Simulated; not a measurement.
# CaSi2, r2SCAN: a self-consistent calculation at fixed positions

Program: an electronic-structure code (development build), plane waves with its own PAW datasets. The cell matches entry 1536814 of the Crystallography Open Database, at 1.043 times its volume per atom.

## Input

Lengths are in Å, energies in eV and positions fractional. Keys for the starting density, mixing and convergence are left out.

```yaml
crystal:
  lattice:
    - [3.904816, 0.0, 0.0]
    - [-1.952408, 3.381672, 0.0]
    - [0.0, 0.0, 5.274037]
  atoms:
    - { symbol: Ca, position: [0.0, 0.0, 0.0] }
    - { symbol: Si, position: [0.3333, 0.6667, 0.4] }
    - { symbol: Si, position: [0.6667, 0.3333, 0.6] }
kpoints:
  mp_grid: { grid: [5, 5, 4], shift: [0.0, 0.0, 0.0] }
magnetization:
  spin_polarized: false
scf:
  occupations: { method: fermi_dirac }
  lower_state_search: "off"
hamiltonian:
  pseudopotentials: { kind: paw }
  xc: r2scan
basis:
  ecutwfc: 500
```

## Result

- Free energy: -3100.8526 eV per cell, -1033.6175 eV per atom (its zero depends on the PAW datasets)
- Energy extrapolated to zero smearing: -3100.8489 eV per cell
- Valence electrons: 18
- k-points at the start of the run: 33
- Spin: not polarised

Electrons near each atom are the smooth valence density's integral over a sphere (radii in Å: Ca 1.40, Si 1.40). The spheres may overlap, only waves up to 11 Å⁻¹ are summed, and the values aren't ionic charges.

| Atom | Electrons |
|---|---|
| Ca 1 | 8.40 |
| Si 2 | 3.31 |
| Si 3 | 3.31 |

Long-wave Fourier components of the smooth valence density, as the integral over the cell of the density times exp(-iG·r), in electrons:

| h k l | d, Å | Re | Im |
|---|---|---|---|
| 0 0 1 | 5.274 | 3.54 | 0.00 |
| 0 1 0 | 3.382 | 4.56 | 0.00 |
| 1 0 0 | 3.382 | 4.56 | 0.00 |
| 1 -1 0 | 3.382 | 4.56 | 0.00 |
| 0 1 1 | 2.847 | 7.03 | 0.00 |
| 0 1 -1 | 2.847 | 5.05 | 0.00 |
| 1 0 1 | 2.847 | 5.05 | 0.00 |
| 1 0 -1 | 2.847 | 7.03 | 0.00 |
| 1 -1 1 | 2.847 | 7.03 | 0.00 |
| 1 -1 -1 | 2.847 | 5.05 | 0.00 |
| 0 0 2 | 2.637 | 5.33 | 0.00 |
| 0 1 2 | 2.079 | 3.85 | 0.00 |
| 0 1 -2 | 2.079 | 3.87 | 0.00 |
| 1 0 2 | 2.079 | 3.87 | 0.00 |

This state isn't known to be the ground state.
